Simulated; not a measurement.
# N2Si2C2, a composed functional: a self-consistent calculation at fixed positions

Program: an electronic-structure code (development build), plane waves with its own PAW datasets. The cell is strained, with displaced atoms. It was generated, and needn't be a real material.

## Input

Lengths are in Å, energies in eV and positions fractional. Keys for the starting density, mixing and convergence are left out.

```yaml
crystal:
  lattice:
    - [-2.22074, 0.139281, 2.207065]
    - [2.180604, 0.014049, 2.166929]
    - [-0.125232, 4.376248, 0.15333]
  atoms:
    - { symbol: "N", position: [0.959996, 0.523518, 0.210855] }
    - { symbol: "N", position: [0.51804, 0.996495, 0.762947] }
    - { symbol: Si, position: [0.014966, 0.974828, 0.96338] }
    - { symbol: Si, position: [0.475218, 0.435985, 0.474245] }
    - { symbol: C, position: [0.966886, 0.516202, 0.75962] }
    - { symbol: C, position: [0.494699, 0.936936, 0.249932] }
kpoints:
  mp_grid: { grid: [4, 4, 3], shift: [0, 0, 0] }
magnetization:
  spin_polarized: false
scf:
  occupations: { method: fermi_dirac }
hamiltonian:
  pseudopotentials: { kind: paw }
  xc:
    exchange: pbe
    correlation: pbe
    exx: { coeff: 0.467, omega: 0.12 }
basis:
  ecutwfc: 420
```

## Result

The hybrid ran on the mesh above. Its free energy and density were then corrected to a 6×6×4 mesh, by adding the change that a PBE run showed between the two meshes.

- Free energy: -2527.5559 eV per cell, -421.2593 eV per atom (its zero depends on the PAW datasets)
- Valence electrons: 26
- k-points at the start of the run: 26
- Spin: not polarised

Electrons near each atom are the smooth valence density's integral over a sphere (radii in Å: N 1.02, Si 1.40, C 1.06). The spheres may overlap, only waves up to 11 Å⁻¹ are summed, and the values aren't ionic charges.

| Atom | Electrons |
|---|---|
| N 1 | 5.15 |
| N 2 | 5.21 |
| Si 3 | 6.74 |
| Si 4 | 5.68 |
| C 5 | 4.27 |
| C 6 | 4.20 |

Long-wave Fourier components of the smooth valence density, as its integral over the cell times exp(-iG·r), in electrons:

| h k l | d, Å | Re | Im |
|---|---|---|---|
| 0 0 1 | 4.363 | 1.48 | 0.29 |
| 1 0 0 | 3.121 | -0.15 | 1.31 |
| 0 1 0 | 3.074 | -0.01 | 1.55 |
| 1 0 1 | 2.653 | 1.95 | -1.01 |
| 0 1 1 | 2.524 | 1.31 | 2.62 |
| 0 1 -1 | 2.502 | -0.31 | -1.74 |
| 1 0 -1 | 2.438 | 1.62 | 1.61 |
| 1 -1 0 | 2.198 | -7.21 | -0.70 |
| 1 1 0 | 2.183 | -7.24 | -0.58 |
| 0 0 2 | 2.182 | -7.21 | -0.20 |
| 1 -1 1 | 2.009 | -0.84 | -0.51 |
| 1 1 1 | 2.009 | -1.57 | -0.18 |
| 1 -1 -1 | 1.920 | -0.34 | -0.06 |
| 1 1 -1 | 1.900 | 0.14 | 0.35 |

This state isn't known to be the ground state.
